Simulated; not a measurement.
# Al2Ga2Na2, PBE: a self-consistent calculation at fixed positions

Program: an electronic-structure code (development build), plane waves with its own PAW datasets. The cell is a known structure type with other elements put in, then strained and with its atoms displaced. It was generated, and needn't be a real material.

## Input

Lengths are in Å, energies in eV and positions fractional. Keys for the starting density, mixing and convergence are left out.

```yaml
crystal:
  lattice:
    - [4.280213, 0.016065, 0.063613]
    - [0.016065, 4.297131, 0.007487]
    - [0.113518, 0.013361, 7.559943]
  atoms:
    - { symbol: Al, position: [0.700923, 0.256272, 0.982279] }
    - { symbol: Al, position: [0.207428, 0.705844, 0.008945] }
    - { symbol: Ga, position: [0.262467, 0.302009, 0.215314] }
    - { symbol: Ga, position: [0.727753, 0.785958, 0.759709] }
    - { symbol: Na, position: [0.236966, 0.301881, 0.644539] }
    - { symbol: Na, position: [0.76077, 0.79542, 0.353671] }
kpoints:
  mp_grid: { grid: [4, 4, 3], shift: [0.5, 0.5, 0.5] }
magnetization:
  spin_polarized: false
scf:
  occupations: { method: fermi_dirac }
  lower_state_search: "off"
hamiltonian:
  pseudopotentials: { kind: paw }
  xc: pbe
basis:
  ecutwfc: 420
```

## Result

- Free energy: -11613.7429 eV per cell, -1935.6238 eV per atom (its zero depends on the PAW datasets)
- Energy extrapolated to zero smearing: -11613.6810 eV per cell
- Valence electrons: 50
- k-points at the start of the run: 24
- Spin: not polarised

Electrons near each atom are the smooth valence density's integral over a sphere (radii in Å: Al 1.40, Ga 1.40, Na 1.40). The spheres may overlap, only waves up to 11 Å⁻¹ are summed, and the values aren't ionic charges.

| Atom | Electrons |
|---|---|
| Al 1 | 1.98 |
| Al 2 | 2.00 |
| Ga 3 | 12.06 |
| Ga 4 | 11.93 |
| Na 5 | 8.28 |
| Na 6 | 8.26 |

Long-wave Fourier components of the smooth valence density, as its integral over the cell times exp(-iG·r), in electrons:

| h k l | d, Å | Re | Im |
|---|---|---|---|
| 0 0 1 | 7.557 | -2.25 | 0.33 |
| 0 1 0 | 4.297 | -1.77 | 0.31 |
| 1 0 0 | 4.279 | -1.25 | -0.08 |
| 0 0 2 | 3.779 | -21.0 | -2.99 |
| 1 0 1 | 3.772 | -9.75 | -2.16 |
| 0 1 1 | 3.741 | -8.94 | 0.51 |
| 0 1 -1 | 3.730 | 7.42 | -3.53 |
| 1 0 -1 | 3.677 | 7.67 | -0.92 |
| 1 1 0 | 3.043 | -29.4 | 8.78 |
| 1 -1 0 | 3.021 | 29.0 | 9.44 |
| 1 0 2 | 2.875 | -15.9 | -0.81 |
| 1 1 1 | 2.846 | 9.14 | -2.14 |
| 0 1 2 | 2.842 | -15.9 | 4.16 |
| 0 1 -2 | 2.833 | 16.8 | -6.39 |

This state isn't known to be the ground state.
